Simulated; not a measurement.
# Fe2Yb2Ge2, PBE: a self-consistent calculation at fixed positions

Program: an electronic-structure code (development build), plane waves with its own PAW datasets. The cell matches entry 1521961 of the Crystallography Open Database, at 1.049 times its volume per atom.

## Input

Lengths are in Å, energies in eV and positions fractional. Keys for the starting density, mixing and convergence are left out.

```yaml
crystal:
  lattice:
    - [5.38801472, 1.98310639, 0.0]
    - [5.38801472, -1.98310639, 0.0]
    - [4.16053079, 0.0, -5.40645395]
  atoms:
    - { symbol: Fe, position: [0.19929, 0.19929, 0.40795], spin: 4.0 }
    - { symbol: Fe, position: [0.80071, 0.80071, 0.59205], spin: 4.0 }
    - { symbol: Yb, position: [0.4405, 0.4405, 0.77764], spin: 1.0 }
    - { symbol: Yb, position: [0.5595, 0.5595, 0.22236], spin: 1.0 }
    - { symbol: Ge, position: [0.15497, 0.15497, 0.80533] }
    - { symbol: Ge, position: [0.84503, 0.84503, 0.19467] }
kpoints:
  mp_grid: { grid: [5, 5, 4], shift: [0.0, 0.0, 0.0] }
magnetization:
  spin_polarized: true
scf:
  occupations: { method: tetrahedron }
hamiltonian:
  pseudopotentials: { kind: paw }
  xc: pbe
basis:
  ecutwfc: 420
```

## Result

- Free energy: -45142.3785 eV per cell, -7523.7297 eV per atom (its zero depends on the PAW datasets)
- Valence electrons: 108
- k-points at the start of the run: 33
- Spin: collinear
- Total spin moment of the cell: about 4.2 μB

Electrons near each atom are the smooth valence density's integral over a sphere (radii in Å: Fe 1.40, Yb 1.40, Ge 1.40). The spheres may overlap, only waves up to 11 Å⁻¹ are summed, and the values aren't ionic charges. The spin moments are the program's own, from other spheres that don't overlap.

| Atom | Electrons | Spin moment, μB |
|---|---|---|
| Fe 1 | 15.61 | 2.12 |
| Fe 2 | 15.61 | 2.12 |
| Yb 3 | 22.07 | 0.09 |
| Yb 4 | 22.07 | 0.09 |
| Ge 5 | 13.21 | -0.04 |
| Ge 6 | 13.21 | -0.04 |

Long-wave Fourier components of the smooth valence density, as its integral over the cell times exp(-iG·r), in electrons:

| h k l | d, Å | Re | Im |
|---|---|---|---|
| 0 0 1 | 5.407 | -8.38 | 0.00 |
| 1 1 1 | 5.254 | 5.57 | 0.00 |
| 1 1 0 | 4.270 | -1.50 | 0.00 |
| 0 1 0 | 3.597 | -13.8 | 0.00 |
| 1 0 0 | 3.597 | -13.8 | 0.00 |
| 0 1 1 | 3.429 | 7.97 | 0.00 |
| 1 0 1 | 3.429 | 7.97 | 0.00 |
| 1 1 2 | 3.409 | -8.79 | 0.00 |
| 0 0 2 | 2.703 | -34.3 | 0.00 |
| 0 1 -1 | 2.693 | -21.1 | 0.00 |
| 1 0 -1 | 2.693 | -21.1 | 0.00 |
| 1 1 -1 | 2.655 | 27.2 | 0.00 |
| 1 2 1 | 2.654 | 43.5 | 0.00 |
| 2 1 1 | 2.654 | 43.5 | 0.00 |

This state isn't known to be the ground state.
